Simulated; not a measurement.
# Sb4V2O10, PBE +U: a self-consistent calculation at fixed positions

Program: an electronic-structure code (development build), plane waves with its own PAW datasets. The cell is strained, with displaced atoms. It was generated, and needn't be a real material.

## Input

Lengths are in Å, energies in eV and positions fractional. Keys for the starting density, mixing and convergence are left out.

```yaml
crystal:
  lattice:
    - [9.3388559, 2.64069846, 0.12254275]
    - [9.26067817, -2.3472465, 0.1683647]
    - [0.4218721, 0.06042898, -5.6882676]
  atoms:
    - { symbol: Sb, position: [0.88205454, 0.43300304, 0.8548384] }
    - { symbol: Sb, position: [0.55477833, 0.12377334, 0.6557372] }
    - { symbol: Sb, position: [0.11755052, 0.56397074, 0.14297735] }
    - { symbol: Sb, position: [0.43496171, 0.89286545, 0.36274711] }
    - { symbol: V, position: [0.38229436, 0.6233938, 0.7450613], spin: 2.0 }
    - { symbol: V, position: [0.6275104, 0.37869803, 0.24418554], spin: 2.0 }
    - { symbol: O, position: [0.04564936, 0.95530379, 0.74616847] }
    - { symbol: O, position: [0.96334246, 0.03045432, 0.26325308] }
    - { symbol: O, position: [0.57174359, 0.56507858, 0.99918954] }
    - { symbol: O, position: [0.43306336, 0.42567483, 0.51636752] }
    - { symbol: O, position: [0.42468764, 0.43767832, 0.01719505] }
    - { symbol: O, position: [0.56921769, 0.58198418, 0.46979019] }
    - { symbol: O, position: [0.62837854, 0.78706408, 0.65905496] }
    - { symbol: O, position: [0.21142139, 0.36877325, 0.85223265] }
    - { symbol: O, position: [0.35948083, 0.21583282, 0.36344923] }
    - { symbol: O, position: [0.76556951, 0.6429452, 0.15269237] }
kpoints:
  mp_grid: { grid: [4, 4, 3], shift: [0.0, 0.0, 0.0] }
magnetization:
  spin_polarized: true
scf:
  occupations: { method: fermi_dirac }
hamiltonian:
  pseudopotentials: { kind: paw }
  xc: pbe
  hubbard:
    projectors: all-electron-ortho-atomic
    sites: [{ species: V, l: d, u_eff: 4.15 }]
basis:
  ecutwfc: 420
```

## Result

- Free energy: -37431.3842 eV per cell, -2339.4615 eV per atom (its zero depends on the PAW datasets)
- Energy extrapolated to zero smearing: -37431.3842 eV per cell
- Valence electrons: 146
- k-points at the start of the run: 26
- Spin: collinear
- Total spin moment of the cell: about 2.0 μB

Electrons near each atom are the smooth valence density's integral over a sphere (radii in Å: Sb 1.40, V 1.40, O 0.95). The spheres may overlap, only waves up to 11 Å⁻¹ are summed, and the values aren't ionic charges. The spin moments are the program's own, from other spheres that don't overlap.

| Atom | Electrons | Spin moment, μB |
|---|---|---|
| Sb 1 | 13.00 | 0.00 |
| Sb 2 | 13.07 | 0.00 |
| Sb 3 | 12.99 | 0.00 |
| Sb 4 | 13.21 | 0.00 |
| V 5 | 13.05 | 0.81 |
| V 6 | 13.13 | 0.83 |
| O 7 | 5.62 | -0.16 |
| O 8 | 5.59 | -0.17 |
| O 9 | 5.73 | -0.02 |
| O 10 | 5.70 | -0.02 |
| O 11 | 5.69 | -0.02 |
| O 12 | 5.73 | -0.02 |
| O 13 | 5.65 | 0.00 |
| O 14 | 5.67 | 0.00 |
| O 15 | 5.62 | 0.00 |
| O 16 | 5.67 | 0.00 |

Long-wave Fourier components of the smooth valence density, as its integral over the cell times exp(-iG·r), in electrons:

| h k l | d, Å | Re | Im |
|---|---|---|---|
| 1 1 0 | 9.282 | 6.64 | -1.45 |
| 0 0 1 | 5.693 | -0.30 | 0.24 |
| 1 1 1 | 4.984 | 0.01 | -0.09 |
| 1 0 0 | 4.852 | -33.7 | -0.69 |
| 0 1 0 | 4.779 | -32.3 | 0.04 |
| 1 1 -1 | 4.733 | 1.51 | 1.61 |
| 2 2 0 | 4.641 | 8.92 | -0.04 |
| 2 1 0 | 3.941 | 13.1 | 1.99 |
| 1 2 0 | 3.826 | 9.25 | 0.96 |
| 1 0 1 | 3.756 | 26.4 | 1.06 |
| 2 2 1 | 3.704 | 0.07 | -1.88 |
| 0 1 -1 | 3.667 | -27.1 | -0.83 |
| 0 1 1 | 3.654 | -25.9 | 0.74 |
| 1 0 -1 | 3.633 | 23.4 | 1.82 |

This state isn't known to be the ground state.
